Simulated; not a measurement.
# MgCl3, a composed functional: a self-consistent calculation at fixed positions

Program: an electronic-structure code (development build), plane waves with its own PAW datasets. The system is an isolated atom, molecule or cluster in a periodic box.

## Input

Lengths are in Å, energies in eV and positions fractional. Keys for the starting density, mixing and convergence are left out.

```yaml
crystal:
  lattice:
    - [14.086838, 0.0, 0.0]
    - [0.0, 13.983469, 0.0]
    - [0.0, 0.0, 13.627361]
  atoms:
    - { symbol: Mg, position: [0.478955895, 0.517058242, 0.477841885] }
    - { symbol: Cl, position: [0.611824525, 0.550484111, 0.401263684] }
    - { symbol: Cl, position: [0.430109386, 0.608955033, 0.598736316] }
    - { symbol: Cl, position: [0.388175475, 0.391044967, 0.434651723] }
kpoints:
  mp_grid: { grid: [1, 1, 1], shift: [0.0, 0.0, 0.0] }
magnetization:
  spin_polarized: false
scf:
  occupations: { method: fermi_dirac, width: 0.0702 }
  lower_state_search: "off"
hamiltonian:
  pseudopotentials: { kind: paw }
  xc: { exchange: { pbe: 0.43, slater: 0.57 }, correlation: pbe }
total_charge: -1
basis:
  ecutwfc: 420
```

## Result

- Free energy: -5059.2278 eV per cell, -1264.8069 eV per atom (its zero depends on the PAW datasets)
- Energy extrapolated to zero smearing: -5059.2278 eV per cell
- Valence electrons: 32
- k-points at the start of the run: 1
- Spin: not polarised

Electrons near each atom are the smooth valence density's integral over a sphere (radii in Å: Mg 1.40, Cl 1.28). The spheres may overlap, only waves up to 11 Å⁻¹ are summed, and the values aren't ionic charges.

| Atom | Electrons |
|---|---|
| Mg 1 | 9.40 |
| Cl 2 | 6.23 |
| Cl 3 | 6.23 |
| Cl 4 | 6.21 |

Long-wave Fourier components of the smooth valence density, as its integral over the cell times exp(-iG·r), in electrons:

| h k l | d, Å | Re | Im |
|---|---|---|---|
| 1 0 0 | 14.087 | -26.8 | -4.31 |
| 0 1 0 | 13.983 | -27.3 | 3.24 |
| 0 0 1 | 13.627 | -27.6 | -4.17 |
| 1 1 0 | 9.924 | 20.8 | -0.54 |
| 1 -1 0 | 9.924 | 25.3 | 5.96 |
| 1 0 1 | 9.794 | 25.6 | 6.87 |
| 1 0 -1 | 9.794 | 20.9 | 1.26 |
| 0 1 1 | 9.759 | 20.7 | 1.84 |
| 0 1 -1 | 9.759 | 26.6 | -6.40 |
| 1 1 1 | 8.022 | -17.8 | -0.30 |
| 1 1 -1 | 8.022 | -18.4 | -0.30 |
| 1 -1 1 | 8.022 | -26.9 | -10.9 |
| 1 -1 -1 | 8.022 | -17.5 | 0.72 |
| 2 0 0 | 7.043 | 14.8 | 7.29 |

This state isn't known to be the ground state.
